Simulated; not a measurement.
# BaTiO3, a composed functional: a self-consistent calculation at fixed positions

Program: an electronic-structure code (development build), plane waves with its own PAW datasets. The cell matches entry 1507756 of the Crystallography Open Database, at 1.021 times its volume per atom.

## Input

Lengths are in Å, energies in eV and positions fractional. Keys for the starting density, mixing and convergence are left out.

```yaml
crystal:
  lattice:
    - [4.02730037, 0.0, 0.0]
    - [0.0, 4.02730037, 0.0]
    - [0.0, 0.0, 4.04451751]
  atoms:
    - { symbol: Ba, position: [0.0, 0.0, 0.0] }
    - { symbol: Ti, position: [0.5, 0.5, 0.482], spin: 1.0 }
    - { symbol: O, position: [0.5, 0.5, 0.016] }
    - { symbol: O, position: [0.5, 0.0, 0.515] }
    - { symbol: O, position: [0.0, 0.5, 0.515] }
kpoints:
  mp_grid: { grid: [3, 3, 3], shift: [0, 0, 0] }
magnetization:
  spin_polarized: true
scf:
  occupations: { method: gaussian, width: 0.1559 }
hamiltonian:
  pseudopotentials: { kind: paw }
  xc:
    exchange: pbe
    correlation: pbe
    exx: { coeff: 0.289, omega: 0.332 }
basis:
  ecutwfc: 420
```

## Result

The hybrid ran on the mesh above. Its free energy and density were then corrected to a 5×5×5 mesh, by adding the change that a PBE run showed between the two meshes.

- Free energy: -10163.9110 eV per cell, -2032.7822 eV per atom (its zero depends on the PAW datasets)
- Valence electrons: 40
- k-points at the start of the run: 6
- Spin: collinear, with every site's spin moment under 0.01 μB

Electrons near each atom are the smooth valence density's integral over a sphere (radii in Å: Ba 1.40, Ti 1.40, O 0.95). The spheres may overlap, only waves up to 11 Å⁻¹ are summed, and the values aren't ionic charges.

| Atom | Electrons |
|---|---|
| Ba 1 | 7.42 |
| Ti 2 | 11.54 |
| O 3 | 5.74 |
| O 4 | 5.73 |
| O 5 | 5.73 |

Long-wave Fourier components of the smooth valence density, as its integral over the cell times exp(-iG·r), in electrons:

| h k l | d, Å | Re | Im |
|---|---|---|---|
| 0 0 1 | 4.045 | -8.43 | -0.53 |
| 0 1 0 | 4.027 | -8.47 | 0.00 |
| 1 0 0 | 4.027 | -8.47 | 0.00 |
| 0 1 1 | 2.854 | 5.47 | 1.24 |
| 0 1 -1 | 2.854 | 5.47 | -1.24 |
| 1 0 1 | 2.854 | 5.47 | 1.24 |
| 1 0 -1 | 2.854 | 5.47 | -1.24 |
| 1 1 0 | 2.848 | 5.46 | 0.00 |
| 1 -1 0 | 2.848 | 5.46 | 0.00 |
| 1 1 1 | 2.329 | 7.24 | -1.72 |
| 1 1 -1 | 2.329 | 7.24 | 1.72 |
| 1 -1 1 | 2.329 | 7.24 | -1.72 |
| 1 -1 -1 | 2.329 | 7.24 | 1.72 |
| 0 0 2 | 2.022 | 14.7 | -0.74 |

This state isn't known to be the ground state.
